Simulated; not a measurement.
# S2TlNi2, PBE: a self-consistent calculation at fixed positions

Program: an electronic-structure code (development build), plane waves with its own PAW datasets. The cell is a known structure type with other elements put in, at an estimated volume. It was generated, and needn't be a real material.

## Input

Lengths are in Å, energies in eV and positions fractional. Keys for the starting density, mixing and convergence are left out.

```yaml
crystal:
  lattice:
    - [0.0, 3.726346, 0.0]
    - [3.726346, 0.0, 0.0]
    - [1.863173, 1.863173, -6.452625]
  atoms:
    - { symbol: S, position: [0.3474, 0.3474, 0.3052] }
    - { symbol: S, position: [0.6526, 0.6526, 0.6948] }
    - { symbol: Tl, position: [0.0, 0.0, 0.0] }
    - { symbol: Ni, position: [0.75, 0.25, 0.5] }
    - { symbol: Ni, position: [0.25, 0.75, 0.5] }
kpoints:
  mp_grid: { grid: [5, 5, 3], shift: [0.0, 0.0, 0.0] }
magnetization:
  spin_polarized: false
scf:
  occupations: { method: cold, width: 0.084 }
  lower_state_search: "off"
hamiltonian:
  pseudopotentials: { kind: paw }
  xc: pbe
basis:
  ecutwfc: 420
```

## Result

- Free energy: -24929.3423 eV per cell, -4985.8685 eV per atom (its zero depends on the PAW datasets)
- Energy extrapolated to zero smearing: -24929.3426 eV per cell
- Valence electrons: 61
- k-points at the start of the run: 24
- Spin: not polarised

Electrons near each atom are the smooth valence density's integral over a sphere (radii in Å: S 1.32, Tl 1.40, Ni 1.38). The spheres may overlap, only waves up to 11 Å⁻¹ are summed, and the values aren't ionic charges.

| Atom | Electrons |
|---|---|
| S 1 | 5.51 |
| S 2 | 5.51 |
| Tl 3 | 11.23 |
| Ni 4 | 18.09 |
| Ni 5 | 18.09 |

Long-wave Fourier components of the smooth valence density, as its integral over the cell times exp(-iG·r), in electrons:

| h k l | d, Å | Re | Im |
|---|---|---|---|
| 0 0 1 | 6.453 | -25.9 | 0.00 |
| 0 1 0 | 3.580 | 4.27 | 0.00 |
| 0 1 1 | 3.580 | 4.27 | 0.00 |
| 1 0 0 | 3.580 | 4.27 | 0.00 |
| 1 0 1 | 3.580 | 4.27 | 0.00 |
| 0 0 2 | 3.226 | 31.0 | 0.00 |
| 0 1 2 | 2.817 | 10.8 | 0.00 |
| 0 1 -1 | 2.817 | 10.9 | 0.00 |
| 1 0 2 | 2.817 | 10.8 | 0.00 |
| 1 0 -1 | 2.817 | 10.9 | 0.00 |
| 1 1 1 | 2.635 | -15.4 | 0.00 |
| 1 -1 0 | 2.635 | -15.4 | 0.00 |
| 1 1 0 | 2.439 | 28.5 | 0.00 |
| 1 1 2 | 2.439 | 28.5 | 0.00 |

This state isn't known to be the ground state.
